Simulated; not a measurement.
# Cd2Cl8PdRb2, a composed functional: a self-consistent calculation at fixed positions

Program: an electronic-structure code (development build), plane waves with its own PAW datasets. The cell is a crystal's, with a point defect. It was generated, and needn't be a real material.

## Input

Lengths are in Å, energies in eV and positions fractional. Keys for the starting density, mixing and convergence are left out.

```yaml
crystal:
  lattice:
    - [5.872589, 3.545994, 0.025055]
    - [5.74507, -3.331899, -0.027749]
    - [3.40889, -0.0088, -9.144351]
  atoms:
    - { symbol: Cd, position: [0.15029, 0.118194, 0.609678] }
    - { symbol: Cd, position: [0.865817, 0.859594, 0.395356] }
    - { symbol: Cl, position: [0.922189, 0.894791, 0.696246] }
    - { symbol: Cl, position: [0.090908, 0.083356, 0.305159] }
    - { symbol: Cl, position: [0.884174, 0.348566, 0.864371] }
    - { symbol: Pd, position: [0.639511, 0.079566, 0.1361] }
    - { symbol: Cl, position: [0.120482, 0.623794, 0.134484] }
    - { symbol: Cl, position: [0.350248, 0.898541, 0.868708] }
    - { symbol: Cl, position: [0.972193, 0.008797, 0.015134] }
    - { symbol: Rb, position: [0.372661, 0.381324, 0.834945] }
    - { symbol: Rb, position: [0.606994, 0.643923, 0.170682] }
    - { symbol: Cl, position: [0.328415, 0.383766, 0.499473] }
    - { symbol: Cl, position: [0.639696, 0.663878, 0.493732] }
kpoints:
  mp_grid: { grid: [3, 3, 2], shift: [0.0, 0.5, 0.5] }
magnetization:
  spin_polarized: false
scf:
  occupations: { method: fermi_dirac }
  lower_state_search: "off"
hamiltonian:
  pseudopotentials: { kind: paw }
  xc: { exchange: { rpw86: 0.76, rpbe: 0.24 }, correlation: pbe }
basis:
  ecutwfc: 420
```

## Result

- Free energy: -38934.5117 eV per cell, -2994.9624 eV per atom (its zero depends on the PAW datasets)
- Energy extrapolated to zero smearing: -38934.5088 eV per cell
- Valence electrons: 132
- k-points at the start of the run: 9
- Spin: not polarised

Electrons near each atom are the smooth valence density's integral over a sphere (radii in Å: Cd 1.40, Cl 1.28, Pd 1.40, Rb 1.40). The spheres may overlap, only waves up to 11 Å⁻¹ are summed, and the values aren't ionic charges.

| Atom | Electrons |
|---|---|
| Cd 1 | 18.54 |
| Cd 2 | 18.65 |
| Cl 3 | 6.18 |
| Cl 4 | 6.19 |
| Cl 5 | 6.20 |
| Pd 6 | 17.35 |
| Cl 7 | 6.19 |
| Cl 8 | 6.24 |
| Cl 9 | 6.43 |
| Rb 10 | 7.45 |
| Rb 11 | 7.47 |
| Cl 12 | 6.19 |
| Cl 13 | 6.24 |

Long-wave Fourier components of the smooth valence density, as its integral over the cell times exp(-iG·r), in electrons:

| h k l | d, Å | Re | Im |
|---|---|---|---|
| 0 0 1 | 9.143 | -8.37 | -8.55 |
| 1 0 0 | 5.919 | 15.9 | 5.51 |
| 0 1 0 | 5.709 | 33.7 | -0.74 |
| 1 1 1 | 5.617 | 33.3 | 9.37 |
| 1 1 0 | 5.439 | 0.18 | 10.5 |
| 1 0 1 | 5.426 | 9.52 | 11.4 |
| 0 1 1 | 5.336 | 10.3 | -12.1 |
| 1 0 -1 | 4.610 | -41.0 | 1.59 |
| 0 0 2 | 4.571 | 4.43 | -9.76 |
| 0 1 -1 | 4.464 | -21.3 | 0.53 |
| 1 1 2 | 4.322 | -8.06 | 2.60 |
| 1 1 -1 | 4.088 | -14.6 | 3.75 |
| 1 0 2 | 3.974 | -4.24 | 5.89 |
| 0 1 2 | 3.969 | -14.7 | -9.36 |

This state isn't known to be the ground state.
